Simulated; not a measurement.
# Sm2Se8Ge2K2, PBE: a self-consistent calculation at fixed positions

Program: an electronic-structure code (development build), plane waves with its own PAW datasets. The cell matches entry 4310302 of the Crystallography Open Database, at 1.027 times its volume per atom.

## Input

Lengths are in Å, energies in eV and positions fractional. Keys for the starting density, mixing and convergence are left out.

```yaml
crystal:
  lattice:
    - [6.834555, 0.0, 0.0]
    - [0.0, 7.055903, 0.0]
    - [-2.827184, 0.0, 8.586293]
  atoms:
    - { symbol: Sm, position: [0.26828, 0.29671, 0.44717] }
    - { symbol: Sm, position: [0.73172, 0.79671, 0.55283] }
    - { symbol: Se, position: [0.4918, 0.0366, 0.7121] }
    - { symbol: Se, position: [0.5082, 0.5366, 0.2879] }
    - { symbol: Se, position: [0.5356, 0.5204, 0.7271] }
    - { symbol: Se, position: [0.4644, 0.0204, 0.2729] }
    - { symbol: Ge, position: [0.2825, 0.7623, 0.6787] }
    - { symbol: Ge, position: [0.7175, 0.2623, 0.3213] }
    - { symbol: Se, position: [0.9173, 0.26, 0.154] }
    - { symbol: Se, position: [0.0827, 0.76, 0.846] }
    - { symbol: Se, position: [0.07, 0.7017, 0.4205] }
    - { symbol: Se, position: [0.93, 0.2017, 0.5795] }
    - { symbol: K, position: [0.7537, 0.7864, 0.0623] }
    - { symbol: K, position: [0.2463, 0.2864, 0.9377] }
kpoints:
  mp_grid: { grid: [3, 3, 2], shift: [0.0, 0.0, 0.0] }
magnetization:
  spin_polarized: false
scf:
  occupations: { method: fermi_dirac }
  lower_state_search: "off"
hamiltonian:
  pseudopotentials: { kind: paw }
  xc: pbe
basis:
  ecutwfc: 420
```

## Result

- Free energy: -71913.6484 eV per cell, -5136.6892 eV per atom (its zero depends on the PAW datasets)
- Energy extrapolated to zero smearing: -71912.8392 eV per cell
- Valence electrons: 206
- k-points at the start of the run: 8
- Spin: not polarised

Electrons near each atom are the smooth valence density's integral over a sphere (radii in Å: Sm 1.40, Se 1.40, Ge 1.40, K 1.40). The spheres may overlap, only waves up to 11 Å⁻¹ are summed, and the values aren't ionic charges.

| Atom | Electrons |
|---|---|
| Sm 1 | 13.62 |
| Sm 2 | 13.62 |
| Se 3 | 15.05 |
| Se 4 | 15.05 |
| Se 5 | 15.05 |
| Se 6 | 15.05 |
| Ge 7 | 13.17 |
| Ge 8 | 13.17 |
| Se 9 | 15.04 |
| Se 10 | 15.04 |
| Se 11 | 15.03 |
| Se 12 | 15.03 |
| K 13 | 7.79 |
| K 14 | 7.79 |

Long-wave Fourier components of the smooth valence density, as its integral over the cell times exp(-iG·r), in electrons:

| h k l | d, Å | Re | Im |
|---|---|---|---|
| 0 0 1 | 8.586 | -44.7 | 0.00 |
| 1 0 0 | 6.492 | -13.7 | 0.00 |
| 1 0 -1 | 6.193 | -12.7 | 0.00 |
| 0 1 1 | 5.451 | -32.1 | 7.33 |
| 0 1 -1 | 5.451 | 32.1 | -7.33 |
| 1 1 0 | 4.777 | 10.2 | 3.49 |
| 1 -1 0 | 4.777 | -10.2 | 3.49 |
| 1 1 -1 | 4.655 | 3.18 | -9.58 |
| 1 -1 -1 | 4.655 | -3.18 | -9.58 |
| 1 0 1 | 4.540 | 25.5 | 0.00 |
| 0 0 2 | 4.293 | -30.7 | 0.00 |
| 1 0 -2 | 4.243 | 25.1 | 0.00 |
| 1 1 1 | 3.818 | -7.85 | -0.60 |
| 1 -1 1 | 3.818 | 7.85 | -0.60 |

This state isn't known to be the ground state.
